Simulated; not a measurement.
# NGeSe3, r2SCAN: a self-consistent calculation at fixed positions

Program: an electronic-structure code (development build), plane waves with its own PAW datasets. The cell is a known structure type with other elements put in, at an estimated volume. It was generated, and needn't be a real material.

## Input

Lengths are in Å, energies in eV and positions fractional. Keys for the starting density, mixing and convergence are left out.

```yaml
crystal:
  lattice:
    - [4.804291, 0.0, 0.0]
    - [0.0, 4.804291, 0.0]
    - [0.0, 0.0, 4.804291]
  atoms:
    - { symbol: "N", position: [0.5, 0.5, 0.5] }
    - { symbol: Ge, position: [0.0, 0.0, 0.0] }
    - { symbol: Se, position: [0.0, 0.5, 0.5] }
    - { symbol: Se, position: [0.5, 0.0, 0.5] }
    - { symbol: Se, position: [0.5, 0.5, 0.0] }
kpoints:
  mp_grid: { grid: [4, 4, 4], shift: [0.5, 0.5, 0.5] }
magnetization:
  spin_polarized: false
scf:
  occupations: { method: fermi_dirac }
  lower_state_search: "off"
hamiltonian:
  pseudopotentials: { kind: paw }
  xc: r2scan
basis:
  ecutwfc: 500
```

## Result

- Free energy: -21116.4888 eV per cell, -4223.2978 eV per atom (its zero depends on the PAW datasets)
- Energy extrapolated to zero smearing: -21116.4351 eV per cell
- Valence electrons: 67
- k-points at the start of the run: 4
- Spin: not polarised

Electrons near each atom are the smooth valence density's integral over a sphere (radii in Å: N 1.02, Ge 1.40, Se 1.40). The spheres may overlap, only waves up to 11 Å⁻¹ are summed, and the values aren't ionic charges.

| Atom | Electrons |
|---|---|
| N 1 | 4.42 |
| Ge 2 | 12.12 |
| Se 3 | 14.62 |
| Se 4 | 14.62 |
| Se 5 | 14.62 |

Long-wave Fourier components of the smooth valence density, as its integral over the cell times exp(-iG·r), in electrons:

| h k l | d, Å | Re | Im |
|---|---|---|---|
| 0 0 1 | 4.804 | -6.00 | 0.00 |
| 0 1 0 | 4.804 | -6.00 | 0.00 |
| 1 0 0 | 4.804 | -6.00 | 0.00 |
| 0 1 1 | 3.397 | 1.91 | 0.00 |
| 0 1 -1 | 3.397 | 1.91 | 0.00 |
| 1 0 1 | 3.397 | 1.91 | 0.00 |
| 1 0 -1 | 3.397 | 1.91 | 0.00 |
| 1 1 0 | 3.397 | 1.91 | 0.00 |
| 1 -1 0 | 3.397 | 1.91 | 0.00 |
| 1 1 1 | 2.774 | 36.7 | 0.00 |
| 1 1 -1 | 2.774 | 36.7 | 0.00 |
| 1 -1 1 | 2.774 | 36.7 | 0.00 |
| 1 -1 -1 | 2.774 | 36.7 | 0.00 |
| 0 0 2 | 2.402 | 38.4 | 0.00 |

This state isn't known to be the ground state.
